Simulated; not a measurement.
# Cd2Ge2Ca4S8, PBEsol: a self-consistent calculation at fixed positions

Program: an electronic-structure code (development build), plane waves with its own PAW datasets. The cell is a known structure type with other elements put in, at an estimated volume. It was generated, and needn't be a real material.

## Input

Lengths are in Å, energies in eV and positions fractional. Keys for the starting density, mixing and convergence are left out.

```yaml
crystal:
  lattice:
    - [8.226467, 0.0, 0.0]
    - [0.0, 7.282763, 0.0]
    - [0.0, 0.0, 6.77136]
  atoms:
    - { symbol: Cd, position: [0.0, 0.85255, 0.37172] }
    - { symbol: Cd, position: [0.5, 0.14745, 0.87172] }
    - { symbol: Ge, position: [0.5, 0.82613, 0.37507] }
    - { symbol: Ge, position: [0.0, 0.17387, 0.87507] }
    - { symbol: Ca, position: [0.7546, 0.6689, 0.877] }
    - { symbol: Ca, position: [0.7454, 0.3311, 0.377] }
    - { symbol: Ca, position: [0.2454, 0.6689, 0.877] }
    - { symbol: Ca, position: [0.2546, 0.3311, 0.377] }
    - { symbol: S, position: [0.0, 0.86589, 0.77174] }
    - { symbol: S, position: [0.5, 0.13411, 0.27174] }
    - { symbol: S, position: [0.72929, 0.66872, 0.25376] }
    - { symbol: S, position: [0.77071, 0.33128, 0.75376] }
    - { symbol: S, position: [0.27071, 0.66872, 0.25376] }
    - { symbol: S, position: [0.22929, 0.33128, 0.75376] }
    - { symbol: S, position: [0.5, 0.80719, 0.72108] }
    - { symbol: S, position: [0.0, 0.19281, 0.22108] }
kpoints:
  mp_grid: { grid: [3, 3, 3], shift: [0.0, 0.0, 0.0] }
magnetization:
  spin_polarized: false
scf:
  occupations: { method: fermi_dirac }
  lower_state_search: "off"
hamiltonian:
  pseudopotentials: { kind: paw }
  xc: pbesol
basis:
  ecutwfc: 420
```

## Result

- Free energy: -39144.1709 eV per cell, -2446.5107 eV per atom (its zero depends on the PAW datasets)
- Energy extrapolated to zero smearing: -39144.1244 eV per cell
- Valence electrons: 156
- k-points at the start of the run: 8
- Spin: not polarised

Electrons near each atom are the smooth valence density's integral over a sphere (radii in Å: Cd 1.40, Ge 1.40, Ca 1.40, S 1.32). The spheres may overlap, only waves up to 11 Å⁻¹ are summed, and the values aren't ionic charges.

| Atom | Electrons |
|---|---|
| Cd 1 | 18.57 |
| Cd 2 | 18.57 |
| Ge 3 | 13.05 |
| Ge 4 | 13.05 |
| Ca 5 | 8.68 |
| Ca 6 | 8.68 |
| Ca 7 | 8.68 |
| Ca 8 | 8.68 |
| S 9 | 5.41 |
| S 10 | 5.41 |
| S 11 | 5.41 |
| S 12 | 5.41 |
| S 13 | 5.41 |
| S 14 | 5.41 |
| S 15 | 5.42 |
| S 16 | 5.42 |

Long-wave Fourier components of the smooth valence density, as its integral over the cell times exp(-iG·r), in electrons:

| h k l | d, Å | Re | Im |
|---|---|---|---|
| 0 1 0 | 7.283 | 17.3 | 0.00 |
| 1 1 0 | 5.453 | 0.00 | 3.07 |
| 1 -1 0 | 5.453 | 0.00 | -3.07 |
| 1 0 1 | 5.228 | -3.17 | -4.73 |
| 1 0 -1 | 5.228 | -3.17 | 4.73 |
| 0 1 1 | 4.959 | 16.3 | -15.3 |
| 0 1 -1 | 4.959 | -16.3 | -15.3 |
| 1 1 1 | 4.247 | -5.07 | -5.32 |
| 1 1 -1 | 4.247 | -5.07 | 5.32 |
| 1 -1 1 | 4.247 | -5.07 | -5.32 |
| 1 -1 -1 | 4.247 | -5.07 | 5.32 |
| 2 0 0 | 4.113 | 26.4 | 0.00 |
| 0 2 0 | 3.641 | -47.7 | 0.00 |
| 2 1 0 | 3.582 | 53.7 | 0.00 |

This state isn't known to be the ground state.
